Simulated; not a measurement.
# Sb2Na2Ti2O, r2SCAN: a self-consistent calculation at fixed positions

Program: an electronic-structure code (development build), plane waves with its own PAW datasets. The cell is strained, with displaced atoms. It was generated, and needn't be a real material.

## Input

Lengths are in Å, energies in eV and positions fractional. Keys for the starting density, mixing and convergence are left out.

```yaml
crystal:
  lattice:
    - [0.023088, 4.270694, -0.013074]
    - [4.189312, 0.023088, 0.025556]
    - [2.05525, 2.172956, -8.668868]
  atoms:
    - { symbol: Sb, position: [0.123534, 0.104981, 0.752493] }
    - { symbol: Sb, position: [0.879204, 0.898657, 0.244902] }
    - { symbol: Na, position: [0.314185, 0.315209, 0.367619] }
    - { symbol: Na, position: [0.696683, 0.686661, 0.631106] }
    - { symbol: Ti, position: [0.514324, 0.016361, 0.990288], spin: 1.0 }
    - { symbol: Ti, position: [0.029884, 0.491812, 0.997376], spin: 1.0 }
    - { symbol: O, position: [0.499674, 0.494215, 0.99773] }
kpoints:
  mp_grid: { grid: [4, 5, 2], shift: [0.5, 0.0, 0.5] }
magnetization:
  spin_polarized: true
scf:
  occupations: { method: gaussian, width: 0.0253 }
hamiltonian:
  pseudopotentials: { kind: paw }
  xc: r2scan
basis:
  ecutwfc: 500
```

## Result

- Free energy: -21558.6187 eV per cell, -3079.8027 eV per atom (its zero depends on the PAW datasets)
- Energy extrapolated to zero smearing: -21558.6185 eV per cell
- Valence electrons: 78
- k-points at the start of the run: 20
- Spin: collinear
- Total spin moment of the cell: about 1.6 μB

Electrons near each atom are the smooth valence density's integral over a sphere (radii in Å: Sb 1.40, Na 1.40, Ti 1.40, O 0.95). The spheres may overlap, only waves up to 11 Å⁻¹ are summed, and the values aren't ionic charges. The spin moments are the program's own, from other spheres that don't overlap.

| Atom | Electrons | Spin moment, μB |
|---|---|---|
| Sb 1 | 13.24 | -0.03 |
| Sb 2 | 13.20 | -0.03 |
| Na 3 | 8.24 | 0.00 |
| Na 4 | 8.24 | 0.00 |
| Ti 5 | 10.86 | 0.49 |
| Ti 6 | 10.86 | 0.53 |
| O 7 | 5.73 | -0.01 |

Long-wave Fourier components of the smooth valence density, as its integral over the cell times exp(-iG·r), in electrons:

| h k l | d, Å | Re | Im |
|---|---|---|---|
| 0 0 1 | 8.675 | 17.2 | 0.90 |
| 0 0 2 | 4.337 | -0.86 | 1.18 |
| 1 0 1 | 4.153 | 4.10 | -1.17 |
| 1 0 0 | 4.141 | 5.48 | -0.86 |
| 0 1 0 | 4.083 | 6.76 | -1.75 |
| 0 1 1 | 4.061 | 2.61 | -1.28 |
| 1 0 2 | 3.446 | -5.06 | -2.12 |
| 1 0 -1 | 3.425 | -5.22 | -0.67 |
| 0 1 -1 | 3.412 | -3.24 | -1.63 |
| 0 1 2 | 3.373 | -6.51 | -0.89 |
| 1 1 1 | 3.007 | 21.1 | 1.38 |
| 1 -1 0 | 2.974 | 21.1 | 1.15 |
| 0 0 3 | 2.892 | 27.5 | 1.92 |
| 1 1 0 | 2.845 | -16.0 | 2.77 |

This state isn't known to be the ground state.
